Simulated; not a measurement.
# Si2Al3Dy2, PBE: a self-consistent calculation at fixed positions

Program: an electronic-structure code (development build), plane waves with its own PAW datasets. The cell is strained, with displaced atoms. It was generated, and needn't be a real material.

## Input

Lengths are in Å, energies in eV and positions fractional. Keys for the starting density, mixing and convergence are left out.

```yaml
crystal:
  lattice:
    - [-0.006705, 3.930947, 0.071351]
    - [4.935849, -1.973909, -0.001237]
    - [1.173798, -0.11656, -6.203658]
  atoms:
    - { symbol: Si, position: [0.102563, 0.216204, 0.36323] }
    - { symbol: Si, position: [0.908712, 0.860034, 0.605759] }
    - { symbol: Al, position: [0.33731, 0.606456, 0.852285] }
    - { symbol: Al, position: [0.696841, 0.39295, 0.114227] }
    - { symbol: Dy, position: [0.587068, 0.238655, 0.671349] }
    - { symbol: Dy, position: [0.408704, 0.752594, 0.325661] }
    - { symbol: Al, position: [0.991977, 0.975204, 0.008082] }
kpoints:
  mp_grid: { grid: [5, 4, 3], shift: [0.0, 0.5, 0.5] }
magnetization:
  spin_polarized: false
scf:
  occupations: { method: fermi_dirac }
  lower_state_search: "off"
hamiltonian:
  pseudopotentials: { kind: paw }
  xc: pbe
basis:
  ecutwfc: 420
```

## Result

- Free energy: -24089.9052 eV per cell, -3441.4150 eV per atom (its zero depends on the PAW datasets)
- Energy extrapolated to zero smearing: -24089.1968 eV per cell
- Valence electrons: 57
- k-points at the start of the run: 30
- Spin: not polarised

Electrons near each atom are the smooth valence density's integral over a sphere (radii in Å: Si 1.40, Al 1.40, Dy 1.40). The spheres may overlap, only waves up to 11 Å⁻¹ are summed, and the values aren't ionic charges.

| Atom | Electrons |
|---|---|
| Si 1 | 3.88 |
| Si 2 | 3.86 |
| Al 3 | 2.22 |
| Al 4 | 2.28 |
| Dy 5 | 18.17 |
| Dy 6 | 18.21 |
| Al 7 | 2.18 |

Long-wave Fourier components of the smooth valence density, as its integral over the cell times exp(-iG·r), in electrons:

| h k l | d, Å | Re | Im |
|---|---|---|---|
| 0 0 1 | 6.209 | -15.9 | -0.39 |
| 0 1 0 | 4.853 | 2.62 | -0.23 |
| 0 1 1 | 4.206 | 21.4 | 1.44 |
| 1 0 0 | 3.646 | -21.4 | -0.29 |
| 1 -1 0 | 3.638 | -12.7 | 0.81 |
| 0 1 -1 | 3.529 | -23.9 | -0.62 |
| 1 -1 -1 | 3.287 | -13.7 | -0.27 |
| 1 0 1 | 3.191 | -3.44 | -0.21 |
| 0 0 2 | 3.104 | -14.0 | -0.33 |
| 1 0 -1 | 3.099 | 21.3 | 0.50 |
| 1 -1 1 | 3.009 | 24.1 | -0.42 |
| 0 1 2 | 2.858 | -18.9 | -1.14 |
| 1 1 0 | 2.502 | 10.9 | 0.49 |
| 1 -2 0 | 2.493 | 17.6 | -0.80 |

This state isn't known to be the ground state.
